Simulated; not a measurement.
# Sb2Ni2, r2SCAN: a self-consistent calculation at fixed positions

Program: an electronic-structure code (development build), plane waves with its own PAW datasets. The cell is disordered. It was generated, and needn't be a real material.

## Input

Lengths are in Å, energies in eV and positions fractional. Keys for the starting density, mixing and convergence are left out.

```yaml
crystal:
  lattice:
    - [5.192115, -0.082144, 0.181665]
    - [-0.197023, 3.491356, -0.034148]
    - [0.471828, -0.358448, 3.955656]
  atoms:
    - { symbol: Sb, position: [0.737098, 0.707609, 0.051485] }
    - { symbol: Sb, position: [0.979699, 0.113386, 0.545182] }
    - { symbol: Ni, position: [0.350658, 0.185691, 0.028081] }
    - { symbol: Ni, position: [0.36402, 0.638758, 0.566395] }
kpoints:
  mp_grid: { grid: [4, 5, 5], shift: [0.0, 0.0, 0.5] }
magnetization:
  spin_polarized: false
scf:
  occupations: { method: fermi_dirac }
  lower_state_search: "off"
hamiltonian:
  pseudopotentials: { kind: paw }
  xc: r2scan
basis:
  ecutwfc: 500
```

## Result

- Free energy: -24686.8962 eV per cell, -6171.7240 eV per atom (its zero depends on the PAW datasets)
- Energy extrapolated to zero smearing: -24686.8490 eV per cell
- Valence electrons: 66
- k-points at the start of the run: 51
- Spin: not polarised

Electrons near each atom are the smooth valence density's integral over a sphere (radii in Å: Sb 1.40, Ni 1.38). The spheres may overlap, only waves up to 11 Å⁻¹ are summed, and the values aren't ionic charges.

| Atom | Electrons |
|---|---|
| Sb 1 | 13.28 |
| Sb 2 | 13.28 |
| Ni 3 | 17.61 |
| Ni 4 | 17.62 |

Long-wave Fourier components of the smooth valence density, as its integral over the cell times exp(-iG·r), in electrons:

| h k l | d, Å | Re | Im |
|---|---|---|---|
| 1 0 0 | 5.126 | -9.22 | -11.7 |
| 0 0 1 | 3.934 | 0.94 | 3.08 |
| 0 1 0 | 3.472 | 1.23 | 0.83 |
| 1 0 1 | 3.370 | -4.64 | 7.10 |
| 1 -1 0 | 2.954 | 19.2 | 6.61 |
| 1 0 -1 | 2.920 | -13.3 | 5.27 |
| 1 1 0 | 2.801 | -0.54 | -4.63 |
| 0 1 -1 | 2.737 | 6.83 | -6.39 |
| 1 -1 1 | 2.577 | 1.34 | -31.8 |
| 2 0 0 | 2.563 | -5.66 | 25.1 |
| 0 1 1 | 2.487 | 2.56 | -10.0 |
| 2 0 1 | 2.309 | -18.4 | 1.66 |
| 1 1 1 | 2.285 | -32.5 | 14.5 |
| 1 1 -1 | 2.278 | -34.1 | -6.13 |

This state isn't known to be the ground state.
